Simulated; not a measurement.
# Br9Sb2Li3, a composed functional: a self-consistent calculation at fixed positions

Program: an electronic-structure code (development build), plane waves with its own PAW datasets. The cell is a known structure type with other elements put in, at an estimated volume. It was generated, and needn't be a real material.

## Input

Lengths are in Å, energies in eV and positions fractional. Keys for the starting density, mixing and convergence are left out.

```yaml
crystal:
  lattice:
    - [3.636606, 6.298785, 0.0]
    - [-3.636606, 6.298785, 0.0]
    - [0.0, 0.0, 8.911289]
  atoms:
    - { symbol: Br, position: [0.163, 0.674, 0.655] }
    - { symbol: Br, position: [0.163, 0.163, 0.655] }
    - { symbol: Br, position: [0.674, 0.163, 0.655] }
    - { symbol: Br, position: [0.837, 0.326, 0.345] }
    - { symbol: Br, position: [0.326, 0.837, 0.345] }
    - { symbol: Br, position: [0.837, 0.837, 0.345] }
    - { symbol: Br, position: [0.5, 0.0, 0.0] }
    - { symbol: Br, position: [0.5, 0.5, 0.0] }
    - { symbol: Br, position: [0.0, 0.5, 0.0] }
    - { symbol: Sb, position: [0.6667, 0.6666, 0.18] }
    - { symbol: Sb, position: [0.3333, 0.3334, 0.82] }
    - { symbol: Li, position: [0.6667, 0.6666, 0.685] }
    - { symbol: Li, position: [0.3333, 0.3334, 0.315] }
    - { symbol: Li, position: [0.0, 0.0, 0.0] }
kpoints:
  mp_grid: { grid: [3, 3, 2], shift: [0.0, 0.0, 0.0] }
magnetization:
  spin_polarized: false
scf:
  occupations: { method: gaussian, width: 0.0132 }
  lower_state_search: "off"
hamiltonian:
  pseudopotentials: { kind: paw }
  xc: { exchange: { rpw86: 0.52, slater: 0.48 }, correlation: pbe }
basis:
  ecutwfc: 420
```

## Result

- Free energy: -38093.0445 eV per cell, -2720.9317 eV per atom (its zero depends on the PAW datasets)
- Energy extrapolated to zero smearing: -38093.0445 eV per cell
- Valence electrons: 102
- k-points at the start of the run: 8
- Spin: not polarised

Electrons near each atom are the smooth valence density's integral over a sphere (radii in Å: Br 1.40, Sb 1.40, Li 1.40). The spheres may overlap, only waves up to 11 Å⁻¹ are summed, and the values aren't ionic charges.

| Atom | Electrons |
|---|---|
| Br 1 | 6.06 |
| Br 2 | 6.06 |
| Br 3 | 6.06 |
| Br 4 | 6.06 |
| Br 5 | 6.06 |
| Br 6 | 6.06 |
| Br 7 | 6.17 |
| Br 8 | 6.17 |
| Br 9 | 6.17 |
| Sb 10 | 13.16 |
| Sb 11 | 13.16 |
| Li 12 | 2.07 |
| Li 13 | 2.07 |
| Li 14 | 2.06 |

Long-wave Fourier components of the smooth valence density, as its integral over the cell times exp(-iG·r), in electrons:

| h k l | d, Å | Re | Im |
|---|---|---|---|
| 0 0 1 | 8.911 | 9.78 | 0.00 |
| 0 1 0 | 6.299 | -11.9 | 0.00 |
| 1 0 0 | 6.299 | -11.9 | 0.00 |
| 1 1 0 | 6.299 | -11.9 | 0.00 |
| 0 1 1 | 5.144 | 11.8 | 0.00 |
| 0 1 -1 | 5.144 | -33.2 | 0.00 |
| 1 0 1 | 5.144 | 11.8 | 0.00 |
| 1 0 -1 | 5.144 | -33.2 | 0.00 |
| 1 1 1 | 5.144 | -33.2 | 0.00 |
| 1 1 -1 | 5.144 | 11.8 | 0.00 |
| 0 0 2 | 4.456 | -11.6 | 0.00 |
| 0 1 2 | 3.638 | 13.8 | 0.00 |
| 0 1 -2 | 3.638 | -5.98 | 0.00 |
| 1 0 2 | 3.638 | 13.8 | 0.00 |

This state isn't known to be the ground state.
